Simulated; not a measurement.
# Tl4Pb2Hf2Se8, LDA: a self-consistent calculation at fixed positions

Program: an electronic-structure code (development build), plane waves with its own PAW datasets. The cell is a known structure type with other elements put in, then strained and with its atoms displaced. It was generated, and needn't be a real material.

## Input

Lengths are in Å, energies in eV and positions fractional. Keys for the starting density, mixing and convergence are left out.

```yaml
crystal:
  lattice:
    - [-0.027613, 8.364234, 0.064461]
    - [7.765161, -4.208083, -0.047764]
    - [2.231454, -0.057075, -6.323004]
  atoms:
    - { symbol: Tl, position: [0.618048, 0.499007, 0.764001] }
    - { symbol: Tl, position: [0.124787, 0.496534, 0.730873] }
    - { symbol: Tl, position: [0.376665, 0.492692, 0.235928] }
    - { symbol: Tl, position: [0.872751, 0.490765, 0.2856] }
    - { symbol: Pb, position: [0.614405, 0.987374, 0.757264] }
    - { symbol: Pb, position: [0.377147, 0.989447, 0.247069] }
    - { symbol: Hf, position: [0.11542, 0.000427, 0.756774] }
    - { symbol: Hf, position: [0.881287, 0.99434, 0.264441] }
    - { symbol: Se, position: [0.198345, 0.192752, 0.996467] }
    - { symbol: Se, position: [0.987436, 0.794006, 0.521991] }
    - { symbol: Se, position: [0.808313, 0.81025, 0.99461] }
    - { symbol: Se, position: [0.994425, 0.193608, 0.503882] }
    - { symbol: Se, position: [0.44946, 0.217458, 0.538978] }
    - { symbol: Se, position: [0.227188, 0.791917, 0.954169] }
    - { symbol: Se, position: [0.553072, 0.79084, 0.469596] }
    - { symbol: Se, position: [0.774749, 0.219069, 0.031549] }
kpoints:
  mp_grid: { grid: [3, 3, 3], shift: [0.0, 0.0, 0.0] }
magnetization:
  spin_polarized: false
scf:
  occupations: { method: fermi_dirac }
  lower_state_search: "off"
hamiltonian:
  pseudopotentials: { kind: paw }
  xc: lda
basis:
  ecutwfc: 420
```

## Result

- Free energy: -141822.4914 eV per cell, -8863.9057 eV per atom (its zero depends on the PAW datasets)
- Energy extrapolated to zero smearing: -141822.4875 eV per cell
- Valence electrons: 260
- k-points at the start of the run: 14
- Spin: not polarised

Electrons near each atom are the smooth valence density's integral over a sphere (radii in Å: Tl 1.40, Pb 1.40, Hf 1.40, Se 1.40). The spheres may overlap, only waves up to 11 Å⁻¹ are summed, and the values aren't ionic charges.

| Atom | Electrons |
|---|---|
| Tl 1 | 11.22 |
| Tl 2 | 11.22 |
| Tl 3 | 11.20 |
| Tl 4 | 11.21 |
| Pb 5 | 11.94 |
| Pb 6 | 11.93 |
| Hf 7 | 24.27 |
| Hf 8 | 24.12 |
| Se 9 | 15.19 |
| Se 10 | 15.20 |
| Se 11 | 15.20 |
| Se 12 | 15.21 |
| Se 13 | 15.07 |
| Se 14 | 15.14 |
| Se 15 | 15.14 |
| Se 16 | 15.06 |

Long-wave Fourier components of the smooth valence density, as its integral over the cell times exp(-iG·r), in electrons:

| h k l | d, Å | Re | Im |
|---|---|---|---|
| 0 1 0 | 7.304 | 60.1 | 0.88 |
| 1 -1 0 | 7.261 | 33.4 | 0.04 |
| 1 0 0 | 7.255 | 32.8 | 1.43 |
| 0 0 1 | 6.318 | -2.21 | 5.49 |
| 0 1 1 | 5.843 | 0.33 | 0.61 |
| 1 -1 -1 | 5.258 | -30.3 | -3.96 |
| 1 0 1 | 5.172 | 29.9 | -2.41 |
| 1 0 -1 | 4.441 | -16.4 | -5.96 |
| 1 -1 1 | 4.391 | 16.8 | -1.02 |
| 1 -2 0 | 4.210 | 17.4 | 1.08 |
| 1 1 0 | 4.206 | 16.2 | 0.08 |
| 2 -1 0 | 4.182 | -1.51 | 0.00 |
| 0 1 -1 | 4.142 | 4.53 | -1.91 |
| 1 -2 -1 | 4.113 | -23.6 | -3.74 |

This state isn't known to be the ground state.
